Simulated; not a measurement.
# CuS, PBE +U: a self-consistent calculation at fixed positions

Program: an electronic-structure code (development build), plane waves with its own PAW datasets. The cell is a known structure type with other elements put in, at an estimated volume. It was generated, and needn't be a real material.

## Input

Lengths are in Å, energies in eV and positions fractional. Keys for the starting density, mixing and convergence are left out.

```yaml
crystal:
  lattice:
    - [0.0, 2.4919108, 2.4919108]
    - [2.4919108, 0.0, 2.4919108]
    - [2.4919108, 2.4919108, 0.0]
  atoms:
    - { symbol: Cu, position: [0.0, 0.0, 0.0], spin: 1.0 }
    - { symbol: S, position: [0.5, 0.5, 0.5] }
kpoints:
  mp_grid: { grid: [6, 6, 6], shift: [0.0, 0.0, 0.0] }
magnetization:
  spin_polarized: true
scf:
  occupations: { method: fermi_dirac }
hamiltonian:
  pseudopotentials: { kind: paw }
  xc: pbe
  hubbard:
    projectors: all-electron-ortho-atomic
    sites: [{ species: Cu, l: d, u_eff: 2.05 }]
basis:
  ecutwfc: 420
```

## Result

- Free energy: -7527.0102 eV per cell, -3763.5051 eV per atom (its zero depends on the PAW datasets)
- Energy extrapolated to zero smearing: -7526.9804 eV per cell
- Valence electrons: 25
- k-points at the start of the run: 16
- Spin: collinear, with every site's spin moment under 0.01 μB

Electrons near each atom are the smooth valence density's integral over a sphere (radii in Å: Cu 1.40, S 1.32). The spheres may overlap, only waves up to 11 Å⁻¹ are summed, and the values aren't ionic charges.

| Atom | Electrons |
|---|---|
| Cu 1 | 18.53 |
| S 2 | 5.30 |

Eigenvalues of the Hubbard occupation matrices (spin up; spin down):

- Cu 1 3d: 0.92 0.92 0.99 0.99 0.99; 0.92 0.92 0.99 0.99 0.99

Long-wave Fourier components of the smooth valence density, as its integral over the cell times exp(-iG·r), in electrons:

| h k l | d, Å | Re | Im |
|---|---|---|---|
| 0 0 1 | 2.877 | 11.9 | 0.00 |
| 0 1 0 | 2.877 | 11.9 | 0.00 |
| 1 0 0 | 2.877 | 11.9 | 0.00 |
| 1 1 1 | 2.877 | 11.9 | 0.00 |
| 0 1 1 | 2.492 | 14.9 | 0.00 |
| 1 0 1 | 2.492 | 14.9 | 0.00 |
| 1 1 0 | 2.492 | 14.9 | 0.00 |
| 0 1 -1 | 1.762 | 10.6 | 0.00 |
| 1 0 -1 | 1.762 | 10.6 | 0.00 |
| 1 1 2 | 1.762 | 10.6 | 0.00 |
| 1 2 1 | 1.762 | 10.6 | 0.00 |
| 1 -1 0 | 1.762 | 10.6 | 0.00 |
| 2 1 1 | 1.762 | 10.6 | 0.00 |
| 0 1 2 | 1.503 | 8.67 | 0.00 |

This state isn't known to be the ground state.
